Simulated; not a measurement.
# TlPb2F6Bi, a composed functional: a self-consistent calculation at fixed positions

Program: an electronic-structure code (development build), plane waves with its own PAW datasets. The cell is a known structure type with other elements put in, then strained and with its atoms displaced. It was generated, and needn't be a real material.

## Input

Lengths are in Å, energies in eV and positions fractional. Keys for the starting density, mixing and convergence are left out.

```yaml
crystal:
  lattice:
    - [-0.0592, 4.776725, 4.77239]
    - [4.592736, 0.047139, 4.666051]
    - [4.582259, 4.65991, 0.057615]
  atoms:
    - { symbol: Tl, position: [0.486765, 0.50855, 0.48484] }
    - { symbol: Pb, position: [0.23916, 0.24388, 0.252763] }
    - { symbol: Pb, position: [0.736871, 0.71681, 0.773893] }
    - { symbol: F, position: [0.769565, 0.226856, 0.221756] }
    - { symbol: F, position: [0.251972, 0.772099, 0.235451] }
    - { symbol: F, position: [0.24123, 0.782618, 0.773221] }
    - { symbol: F, position: [0.732364, 0.259715, 0.790902] }
    - { symbol: F, position: [0.213971, 0.245335, 0.809887] }
    - { symbol: F, position: [0.790637, 0.768008, 0.204617] }
    - { symbol: Bi, position: [0.996145, 0.022258, 0.996126] }
kpoints:
  mp_grid: { grid: [4, 4, 4], shift: [0.5, 0.0, 0.0] }
magnetization:
  spin_polarized: false
scf:
  occupations: { method: fermi_dirac }
  lower_state_search: "off"
hamiltonian:
  pseudopotentials: { kind: paw }
  xc: { exchange: b88, correlation: pbe }
basis:
  ecutwfc: 420
```

## Result

- Free energy: -52684.8321 eV per cell, -5268.4832 eV per atom (its zero depends on the PAW datasets)
- Energy extrapolated to zero smearing: -52684.7142 eV per cell
- Valence electrons: 98
- k-points at the start of the run: 32
- Spin: not polarised

Electrons near each atom are the smooth valence density's integral over a sphere (radii in Å: Tl 1.40, Pb 1.40, F 0.96, Bi 1.40). The spheres may overlap, only waves up to 11 Å⁻¹ are summed, and the values aren't ionic charges.

| Atom | Electrons |
|---|---|
| Tl 1 | 11.22 |
| Pb 2 | 11.72 |
| Pb 3 | 11.72 |
| F 4 | 6.76 |
| F 5 | 6.68 |
| F 6 | 6.70 |
| F 7 | 6.67 |
| F 8 | 6.72 |
| F 9 | 6.69 |
| Bi 10 | 13.03 |

Long-wave Fourier components of the smooth valence density, as its integral over the cell times exp(-iG·r), in electrons:

| h k l | d, Å | Re | Im |
|---|---|---|---|
| 1 0 0 | 5.497 | 4.72 | -0.71 |
| 1 1 1 | 5.404 | 5.87 | -2.48 |
| 0 1 0 | 5.334 | 3.10 | -1.42 |
| 0 0 1 | 5.318 | 11.4 | -1.16 |
| 1 0 1 | 4.692 | 12.8 | 1.83 |
| 1 1 0 | 4.688 | 13.9 | -5.79 |
| 0 1 1 | 4.617 | 12.8 | -4.84 |
| 2 1 1 | 3.376 | 21.1 | 5.46 |
| 1 -1 0 | 3.315 | 21.1 | 0.24 |
| 1 0 -1 | 3.306 | 22.4 | 4.18 |
| 1 2 1 | 3.273 | 20.8 | 2.19 |
| 1 1 2 | 3.267 | 21.2 | 2.73 |
| 0 1 -1 | 3.260 | 21.1 | 0.42 |
| 2 0 1 | 2.867 | 1.60 | -1.35 |

This state isn't known to be the ground state.
